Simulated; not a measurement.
# YbGe2Al2SeH2, r2SCAN: a self-consistent calculation at fixed positions

Program: an electronic-structure code (development build), plane waves with its own PAW datasets. The cell is a stack of two films. It was generated, and needn't be a real material.

## Input

Lengths are in Å, energies in eV and positions fractional. Keys for the starting density, mixing and convergence are left out.

```yaml
crystal:
  lattice:
    - [4.180057, -0.048887, -0.051766]
    - [2.132366, -3.766975, -0.028485]
    - [-0.133381, 0.007741, 10.523291]
  atoms:
    - { symbol: Yb, position: [0.5856, 0.435679, 0.439812], spin: 1.0 }
    - { symbol: Ge, position: [0.910192, 0.762193, 0.603053] }
    - { symbol: Ge, position: [0.248707, 0.074816, 0.274422] }
    - { symbol: Al, position: [0.894047, 0.785117, 0.203243] }
    - { symbol: Al, position: [0.241604, 0.126493, 0.040735] }
    - { symbol: Se, position: [0.950468, 0.480933, 0.810046] }
    - { symbol: H, position: [0.316796, 0.803407, 0.889674] }
    - { symbol: H, position: [0.623155, 0.149387, 0.734156] }
kpoints:
  mp_grid: { grid: [5, 5, 2], shift: [0.0, 0.0, 0.0] }
magnetization:
  spin_polarized: true
scf:
  occupations: { method: fermi_dirac, width: 0.0325 }
hamiltonian:
  pseudopotentials: { kind: paw }
  xc: r2scan
basis:
  ecutwfc: 500
```

## Result

- Free energy: -28999.7486 eV per cell, -3624.9686 eV per atom (its zero depends on the PAW datasets)
- Energy extrapolated to zero smearing: -28999.7363 eV per cell
- Valence electrons: 76
- k-points at the start of the run: 26
- Spin: collinear, with every site's spin moment under 0.01 μB

Electrons near each atom are the smooth valence density's integral over a sphere (radii in Å: Yb 1.40, Ge 1.40, Al 1.40, Se 1.40, H 0.66). The spheres may overlap, only waves up to 11 Å⁻¹ are summed, and the values aren't ionic charges.

| Atom | Electrons |
|---|---|
| Yb 1 | 22.02 |
| Ge 2 | 12.83 |
| Ge 3 | 13.24 |
| Al 4 | 2.05 |
| Al 5 | 1.81 |
| Se 6 | 14.83 |
| H 7 | 0.51 |
| H 8 | 0.49 |

Long-wave Fourier components of the smooth valence density, as its integral over the cell times exp(-iG·r), in electrons:

| h k l | d, Å | Re | Im |
|---|---|---|---|
| 0 0 1 | 10.521 | -24.6 | -0.88 |
| 0 0 2 | 5.260 | -4.06 | 14.6 |
| 0 1 0 | 3.742 | -16.9 | -2.33 |
| 1 1 0 | 3.684 | -3.21 | -7.40 |
| 1 0 0 | 3.613 | 4.95 | 7.41 |
| 0 1 -1 | 3.527 | 21.1 | 12.3 |
| 0 1 1 | 3.524 | -1.96 | -14.7 |
| 0 0 3 | 3.507 | -10.1 | -2.08 |
| 1 1 -1 | 3.502 | -4.97 | 7.57 |
| 1 1 1 | 3.453 | -26.7 | -20.1 |
| 1 0 -1 | 3.439 | 24.8 | -30.9 |
| 1 0 1 | 3.395 | -2.19 | 8.85 |
| 0 1 -2 | 3.050 | -26.9 | 19.4 |
| 1 1 -2 | 3.050 | 5.83 | 2.80 |

This state isn't known to be the ground state.
